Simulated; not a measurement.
# O8Te2In2, revPBE: a self-consistent calculation at fixed positions

Program: an electronic-structure code (development build), plane waves with its own PAW datasets. The cell is a known structure type with other elements put in, at an estimated volume. It was generated, and needn't be a real material.

## Input

Lengths are in Å, energies in eV and positions fractional. Keys for the starting density, mixing and convergence are left out.

```yaml
crystal:
  lattice:
    - [2.812501, 4.159937, 0.0]
    - [2.812501, -4.159937, 0.0]
    - [0.0, 0.0, -7.171135]
  atoms:
    - { symbol: O, position: [0.715, 0.765, 0.75] }
    - { symbol: O, position: [0.285, 0.235, 0.25] }
    - { symbol: O, position: [0.765, 0.715, 0.25] }
    - { symbol: O, position: [0.235, 0.285, 0.75] }
    - { symbol: Te, position: [0.36, 0.64, 0.75] }
    - { symbol: Te, position: [0.64, 0.36, 0.25] }
    - { symbol: In, position: [0.0, 0.0, 0.0] }
    - { symbol: In, position: [0.0, 0.0, 0.5] }
    - { symbol: O, position: [0.246, 0.754, 0.938] }
    - { symbol: O, position: [0.754, 0.246, 0.438] }
    - { symbol: O, position: [0.754, 0.246, 0.062] }
    - { symbol: O, position: [0.246, 0.754, 0.562] }
kpoints:
  mp_grid: { grid: [4, 4, 3], shift: [0.0, 0.0, 0.5] }
magnetization:
  spin_polarized: false
scf:
  occupations: { method: fermi_dirac }
  lower_state_search: "off"
hamiltonian:
  pseudopotentials: { kind: paw }
  xc: revpbe
basis:
  ecutwfc: 420
```

## Result

- Free energy: -29711.2070 eV per cell, -2475.9339 eV per atom (its zero depends on the PAW datasets)
- Energy extrapolated to zero smearing: -29711.1626 eV per cell
- Valence electrons: 106
- k-points at the start of the run: 14
- Spin: not polarised

Electrons near each atom are the smooth valence density's integral over a sphere (radii in Å: O 0.95, Te 1.40, In 1.40). The spheres may overlap, only waves up to 11 Å⁻¹ are summed, and the values aren't ionic charges.

| Atom | Electrons |
|---|---|
| O 1 | 5.98 |
| O 2 | 5.98 |
| O 3 | 5.98 |
| O 4 | 5.98 |
| Te 5 | 17.70 |
| Te 6 | 17.70 |
| In 7 | 11.51 |
| In 8 | 11.51 |
| O 9 | 6.00 |
| O 10 | 6.00 |
| O 11 | 6.00 |
| O 12 | 6.00 |

Long-wave Fourier components of the smooth valence density, as its integral over the cell times exp(-iG·r), in electrons:

| h k l | d, Å | Re | Im |
|---|---|---|---|
| 0 1 0 | 4.660 | 3.59 | 0.00 |
| 1 0 0 | 4.660 | 3.59 | 0.00 |
| 1 -1 0 | 4.160 | 13.2 | 0.00 |
| 0 1 1 | 3.907 | -24.9 | 0.00 |
| 0 1 -1 | 3.907 | 24.9 | 0.00 |
| 1 0 1 | 3.907 | 24.9 | 0.00 |
| 1 0 -1 | 3.907 | -24.9 | 0.00 |
| 1 -1 1 | 3.598 | -26.2 | 0.00 |
| 1 -1 -1 | 3.598 | 26.2 | 0.00 |
| 0 0 2 | 3.586 | -9.35 | 0.00 |
| 0 1 2 | 2.842 | 27.0 | 0.00 |
| 0 1 -2 | 2.842 | 27.0 | 0.00 |
| 1 0 2 | 2.842 | 27.0 | 0.00 |
| 1 0 -2 | 2.842 | 27.0 | 0.00 |

This state isn't known to be the ground state.
